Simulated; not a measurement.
# Ce2As2, PBE: a self-consistent calculation at fixed positions

Program: an electronic-structure code (development build), plane waves with its own PAW datasets. The cell is a known structure type with other elements put in, at an estimated volume. It was generated, and needn't be a real material.

## Input

Lengths are in Å, energies in eV and positions fractional. Keys for the starting density, mixing and convergence are left out.

```yaml
crystal:
  lattice:
    - [6.13667321, 3.0683366, 3.0683366]
    - [3.0683366, 6.13667321, 3.0683366]
    - [3.0683366, 3.0683366, 6.13667321]
  atoms:
    - { symbol: Ce, position: [0.0, 0.0, 0.0], spin: 1.0 }
    - { symbol: Ce, position: [0.5, 0.5, 0.5], spin: 1.0 }
    - { symbol: As, position: [0.25, 0.25, 0.25] }
    - { symbol: As, position: [0.75, 0.75, 0.75] }
kpoints:
  mp_grid: { grid: [5, 5, 5], shift: [0.0, 0.0, 0.0] }
magnetization:
  spin_polarized: true
scf:
  occupations: { method: fermi_dirac }
hamiltonian:
  pseudopotentials: { kind: paw }
  xc: pbe
basis:
  ecutwfc: 420
```

## Result

- Free energy: -22869.2429 eV per cell, -5717.3107 eV per atom (its zero depends on the PAW datasets)
- Energy extrapolated to zero smearing: -22869.0433 eV per cell
- Valence electrons: 54
- k-points at the start of the run: 19
- Spin: collinear
- Total spin moment of the cell: about 1.6 μB

Electrons near each atom are the smooth valence density's integral over a sphere (radii in Å: Ce 1.40, As 1.40). The spheres may overlap, only waves up to 11 Å⁻¹ are summed, and the values aren't ionic charges. The spin moments are the program's own, from other spheres that don't overlap.

| Atom | Electrons | Spin moment, μB |
|---|---|---|
| Ce 1 | 9.23 | 0.78 |
| Ce 2 | 9.23 | 0.78 |
| As 3 | 14.14 | -0.04 |
| As 4 | 14.14 | -0.04 |

Long-wave Fourier components of the smooth valence density, as its integral over the cell times exp(-iG·r), in electrons:

| h k l | d, Å | Re | Im |
|---|---|---|---|
| 0 1 1 | 3.543 | -10.8 | 0.00 |
| 1 0 1 | 3.543 | -10.8 | 0.00 |
| 1 1 0 | 3.543 | -10.8 | 0.00 |
| 2 2 2 | 3.543 | -10.8 | 0.00 |
| 1 1 2 | 3.068 | 29.9 | 0.00 |
| 2 1 1 | 3.068 | 29.9 | 0.00 |
| 1 2 1 | 3.068 | 29.9 | 0.00 |
| 0 1 -1 | 2.170 | 19.7 | 0.00 |
| 1 0 -1 | 2.170 | 19.7 | 0.00 |
| 1 -1 0 | 2.170 | 19.7 | 0.00 |
| 3 2 3 | 2.170 | 19.7 | 0.00 |
| 2 3 3 | 2.170 | 19.7 | 0.00 |
| 3 3 2 | 2.170 | 19.7 | 0.00 |
| 0 0 2 | 1.850 | -10.9 | 0.00 |

This state isn't known to be the ground state. An open f shell has many self-consistent states, and a run often ends in a higher one.
